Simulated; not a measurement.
# Ir3Ti, PBE: a self-consistent calculation at fixed positions

Program: an electronic-structure code (development build), plane waves with its own PAW datasets. The cell matches entry 1523588 of the Crystallography Open Database, at 1.012 times its volume per atom.

## Input

Lengths are in Å, energies in eV and positions fractional. Keys for the starting density, mixing and convergence are left out.

```yaml
crystal:
  lattice:
    - [3.860456, 0.0, 0.0]
    - [0.0, 3.860456, 0.0]
    - [0.0, 0.0, 3.860456]
  atoms:
    - { symbol: Ir, position: [0.0, 0.5, 0.5] }
    - { symbol: Ir, position: [0.5, 0.0, 0.5] }
    - { symbol: Ir, position: [0.5, 0.5, 0.0] }
    - { symbol: Ti, position: [0.0, 0.0, 0.0] }
kpoints:
  mp_grid: { grid: [5, 5, 5], shift: [0.0, 0.0, 0.0] }
magnetization:
  spin_polarized: false
scf:
  occupations: { method: gaussian, width: 0.0407 }
  lower_state_search: "off"
hamiltonian:
  pseudopotentials: { kind: paw }
  xc: pbe
basis:
  ecutwfc: 420
```

## Result

- Free energy: -38308.4714 eV per cell, -9577.1179 eV per atom (its zero depends on the PAW datasets)
- Energy extrapolated to zero smearing: -38308.4679 eV per cell
- Valence electrons: 63
- k-points at the start of the run: 10
- Spin: not polarised

Electrons near each atom are the smooth valence density's integral over a sphere (radii in Å: Ir 1.40, Ti 1.40). The spheres may overlap, only waves up to 11 Å⁻¹ are summed, and the values aren't ionic charges.

| Atom | Electrons |
|---|---|
| Ir 1 | 16.18 |
| Ir 2 | 16.18 |
| Ir 3 | 16.18 |
| Ti 4 | 11.26 |

Long-wave Fourier components of the smooth valence density, as its integral over the cell times exp(-iG·r), in electrons:

| h k l | d, Å | Re | Im |
|---|---|---|---|
| 0 0 1 | 3.861 | -3.46 | 0.00 |
| 0 1 0 | 3.861 | -3.46 | 0.00 |
| 1 0 0 | 3.861 | -3.46 | 0.00 |
| 0 1 1 | 2.730 | -2.28 | 0.00 |
| 0 1 -1 | 2.730 | -2.28 | 0.00 |
| 1 0 1 | 2.730 | -2.28 | 0.00 |
| 1 0 -1 | 2.730 | -2.28 | 0.00 |
| 1 1 0 | 2.730 | -2.28 | 0.00 |
| 1 -1 0 | 2.730 | -2.28 | 0.00 |
| 1 1 1 | 2.229 | 25.8 | 0.00 |
| 1 1 -1 | 2.229 | 25.8 | 0.00 |
| 1 -1 1 | 2.229 | 25.8 | 0.00 |
| 1 -1 -1 | 2.229 | 25.8 | 0.00 |
| 0 0 2 | 1.930 | 20.4 | 0.00 |

This state isn't known to be the ground state.
